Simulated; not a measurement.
# Ir2As4, r2SCAN with spin-orbit coupling: a self-consistent calculation at fixed positions

Program: an electronic-structure code (development build), plane waves with its own PAW datasets. The cell is a known structure type with other elements put in, then strained and with its atoms displaced. It was generated, and needn't be a real material.

## Input

Lengths are in Å, energies in eV and positions fractional. Keys for the starting density, mixing and convergence are left out.

```yaml
crystal:
  lattice:
    - [5.517107, 0.01878, 0.076827]
    - [0.021482, 6.124453, -0.156647]
    - [0.042771, -0.076241, 3.287513]
  atoms:
    - { symbol: Ir, position: [0.00127, 0.00336, 0.999079] }
    - { symbol: Ir, position: [0.501024, 0.505775, 0.509953] }
    - { symbol: As, position: [0.168906, 0.363284, 0.997786] }
    - { symbol: As, position: [0.831911, 0.630297, 0.994335] }
    - { symbol: As, position: [0.677356, 0.125356, 0.494204] }
    - { symbol: As, position: [0.328455, 0.867274, 0.489413] }
kpoints:
  mp_grid: { grid: [3, 3, 6], shift: [0.0, 0.5, 0.5] }
magnetization:
  noncollinear: true
  spin_orbit: true
scf:
  occupations: { method: fermi_dirac, width: 0.0553 }
hamiltonian:
  pseudopotentials: { kind: paw_fr }
  xc: r2scan
basis:
  ecutwfc: 500
```

## Result

- Free energy: -43296.2650 eV per cell, -7216.0442 eV per atom (its zero depends on the PAW datasets)
- Energy extrapolated to zero smearing: -43296.2473 eV per cell
- Valence electrons: 94
- k-points at the start of the run: 27
- Spin: spinor wavefunctions, with every site's spin moment under 0.01 μB

Electrons near each atom are the smooth valence density's integral over a sphere (radii in Å: Ir 1.40, As 1.40). The spheres may overlap, only waves up to 11 Å⁻¹ are summed, and the values aren't ionic charges.

| Atom | Electrons |
|---|---|
| Ir 1 | 16.16 |
| Ir 2 | 16.07 |
| As 3 | 14.21 |
| As 4 | 14.19 |
| As 5 | 14.19 |
| As 6 | 14.22 |

Long-wave Fourier components of the smooth valence density, as the integral over the cell of the density times exp(-iG·r), in electrons:

| h k l | d, Å | Re | Im |
|---|---|---|---|
| 0 1 0 | 6.119 | 0.56 | 0.29 |
| 1 0 0 | 5.516 | 0.86 | 0.17 |
| 1 1 0 | 4.113 | 10.0 | -1.28 |
| 1 -1 0 | 4.081 | 10.2 | 1.31 |
| 0 0 1 | 3.284 | 0.04 | 0.18 |
| 0 2 0 | 3.059 | 17.0 | -1.33 |
| 0 1 -1 | 2.954 | -7.36 | 0.44 |
| 1 0 1 | 2.856 | 36.9 | -0.19 |
| 0 1 1 | 2.836 | -7.38 | -2.64 |
| 1 0 -1 | 2.788 | 36.9 | -0.48 |
| 2 0 0 | 2.758 | -2.63 | 0.19 |
| 1 2 0 | 2.684 | 31.9 | 1.30 |
| 1 -2 0 | 2.667 | -32.7 | 1.47 |
| 1 -1 1 | 2.627 | 23.4 | 0.63 |

This state isn't known to be the ground state.
